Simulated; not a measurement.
# PbGa6Li8, r2SCAN: a self-consistent calculation at fixed positions

Program: an electronic-structure code (development build), plane waves with its own PAW datasets. The cell is a known structure type with other elements put in, at an estimated volume. It was generated, and needn't be a real material.

## Input

Lengths are in Å, energies in eV and positions fractional. Keys for the starting density, mixing and convergence are left out.

```yaml
crystal:
  lattice:
    - [6.047011, 0.0, 0.0]
    - [-3.023505, 5.236866, 0.0]
    - [0.0, -3.49124, 5.683732]
  atoms:
    - { symbol: Pb, position: [0.0, 0.0, 0.0] }
    - { symbol: Ga, position: [0.3975, 0.154, 0.2505] }
    - { symbol: Ga, position: [0.0965, 0.494, 0.2505] }
    - { symbol: Ga, position: [0.7565, 0.853, 0.2505] }
    - { symbol: Ga, position: [0.6025, 0.846, 0.7495] }
    - { symbol: Ga, position: [0.9035, 0.506, 0.7495] }
    - { symbol: Ga, position: [0.2435, 0.147, 0.7495] }
    - { symbol: Li, position: [0.3506, 0.7012, 0.0518] }
    - { symbol: Li, position: [0.6494, 0.2988, 0.9482] }
    - { symbol: Li, position: [0.4929, 0.5958, 0.3597] }
    - { symbol: Li, position: [0.7639, 0.2568, 0.3597] }
    - { symbol: Li, position: [0.1029, 0.8668, 0.3597] }
    - { symbol: Li, position: [0.5071, 0.4042, 0.6403] }
    - { symbol: Li, position: [0.2361, 0.7432, 0.6403] }
    - { symbol: Li, position: [0.8971, 0.1332, 0.6403] }
kpoints:
  mp_grid: { grid: [4, 4, 3], shift: [0.0, 0.5, 0.0] }
magnetization:
  spin_polarized: false
scf:
  occupations: { method: fermi_dirac }
  lower_state_search: "off"
hamiltonian:
  pseudopotentials: { kind: paw }
  xc: r2scan
basis:
  ecutwfc: 500
```

## Result

- Free energy: -36288.6759 eV per cell, -2419.2451 eV per atom (its zero depends on the PAW datasets)
- Energy extrapolated to zero smearing: -36288.6119 eV per cell
- Valence electrons: 116
- k-points at the start of the run: 24
- Spin: not polarised

Electrons near each atom are the smooth valence density's integral over a sphere (radii in Å: Pb 1.40, Ga 1.40, Li 1.40). The spheres may overlap, only waves up to 11 Å⁻¹ are summed, and the values aren't ionic charges.

| Atom | Electrons |
|---|---|
| Pb 1 | 12.84 |
| Ga 2 | 12.44 |
| Ga 3 | 12.45 |
| Ga 4 | 12.45 |
| Ga 5 | 12.44 |
| Ga 6 | 12.45 |
| Ga 7 | 12.45 |
| Li 8 | 3.37 |
| Li 9 | 3.37 |
| Li 10 | 3.97 |
| Li 11 | 3.97 |
| Li 12 | 3.97 |
| Li 13 | 3.97 |
| Li 14 | 3.97 |
| Li 15 | 3.97 |

Long-wave Fourier components of the smooth valence density, as its integral over the cell times exp(-iG·r), in electrons:

| h k l | d, Å | Re | Im |
|---|---|---|---|
| 0 0 1 | 5.684 | 6.20 | 0.00 |
| 0 1 -1 | 5.006 | 8.73 | 0.00 |
| 1 0 0 | 5.006 | 8.73 | 0.00 |
| 1 -1 0 | 5.006 | 8.71 | 0.00 |
| 0 1 0 | 4.462 | 11.6 | 0.00 |
| 1 0 -1 | 4.462 | 11.6 | 0.00 |
| 1 -1 1 | 4.462 | 11.6 | 0.00 |
| 0 1 -2 | 3.306 | 3.06 | 0.00 |
| 1 0 1 | 3.306 | 3.04 | 0.00 |
| 1 -1 -1 | 3.306 | 3.03 | 0.00 |
| 1 1 -1 | 3.023 | -21.1 | 0.00 |
| 1 -2 1 | 3.023 | -21.1 | 0.00 |
| 2 -1 0 | 3.023 | -21.1 | 0.00 |
| 1 0 -2 | 2.858 | 7.49 | 0.00 |

This state isn't known to be the ground state.
